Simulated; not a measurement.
# Cs2O4H6, a composed functional: a self-consistent calculation at fixed positions

Program: an electronic-structure code (development build), plane waves with its own PAW datasets. The cell matches entry 2012559 of the Crystallography Open Database, at 1.026 times its volume per atom.

## Input

Lengths are in Å, energies in eV and positions fractional. Keys for the starting density, mixing and convergence are left out.

```yaml
crystal:
  lattice:
    - [0.0, 4.418819, 0.0]
    - [4.418819, 0.0, 0.0]
    - [2.20941, 2.20941, -7.799586]
  atoms:
    - { symbol: Cs, position: [0.875, 0.125, 0.75] }
    - { symbol: Cs, position: [0.125, 0.875, 0.25] }
    - { symbol: O, position: [0.706, 0.456, 0.088] }
    - { symbol: O, position: [0.456, 0.706, 0.588] }
    - { symbol: O, position: [0.294, 0.544, 0.912] }
    - { symbol: O, position: [0.544, 0.294, 0.412] }
    - { symbol: H, position: [0.625, 0.375, 0.25] }
    - { symbol: H, position: [0.375, 0.625, 0.75] }
    - { symbol: H, position: [0.5, 0.5, 0.0] }
    - { symbol: H, position: [0.5, 0.0, 0.5] }
    - { symbol: H, position: [0.0, 0.5, 0.0] }
    - { symbol: H, position: [0.5, 0.5, 0.5] }
kpoints:
  mp_grid: { grid: [4, 4, 3], shift: [0.0, 0.0, 0.5] }
magnetization:
  spin_polarized: false
scf:
  occupations: { method: methfessel_paxton, width: 0.1358 }
  lower_state_search: "off"
hamiltonian:
  pseudopotentials: { kind: paw }
  xc:
    exchange: { pbe: { weight: 1.0, kappa: 1.07, mu: 0.1321 } }
    correlation: lda
basis:
  ecutwfc: 420
```

## Result

- Free energy: -13672.8303 eV per cell, -1139.4025 eV per atom (its zero depends on the PAW datasets)
- Energy extrapolated to zero smearing: -13672.8303 eV per cell
- Valence electrons: 48
- k-points at the start of the run: 17
- Spin: not polarised

Electrons near each atom are the smooth valence density's integral over a sphere (radii in Å: Cs 1.40, O 0.95, H 0.66). The spheres may overlap, only waves up to 11 Å⁻¹ are summed, and the values aren't ionic charges.

| Atom | Electrons |
|---|---|
| Cs 1 | 6.71 |
| Cs 2 | 6.71 |
| O 3 | 5.76 |
| O 4 | 5.76 |
| O 5 | 5.76 |
| O 6 | 5.76 |
| H 7 | 0.73 |
| H 8 | 0.73 |
| H 9 | 0.68 |
| H 10 | 0.68 |
| H 11 | 0.68 |
| H 12 | 0.68 |

Long-wave Fourier components of the smooth valence density, as its integral over the cell times exp(-iG·r), in electrons:

| h k l | d, Å | Re | Im |
|---|---|---|---|
| 0 1 1 | 4.252 | -8.44 | 0.00 |
| 1 0 1 | 4.252 | 8.44 | 0.00 |
| 0 1 0 | 4.252 | -8.44 | 0.00 |
| 1 0 0 | 4.252 | -8.44 | 0.00 |
| 0 0 2 | 3.900 | 1.61 | 0.00 |
| 0 1 -1 | 3.367 | -4.90 | 0.00 |
| 1 0 2 | 3.367 | -4.90 | 0.00 |
| 0 1 2 | 3.367 | -4.90 | 0.00 |
| 1 0 -1 | 3.367 | 4.90 | 0.00 |
| 1 1 0 | 2.901 | 16.0 | 0.00 |
| 1 1 2 | 2.901 | -16.0 | 0.00 |
| 1 -1 1 | 2.901 | -16.0 | 0.00 |
| 1 -1 -1 | 2.901 | 16.0 | 0.00 |
| 0 1 3 | 2.549 | -12.6 | 0.00 |

This state isn't known to be the ground state.
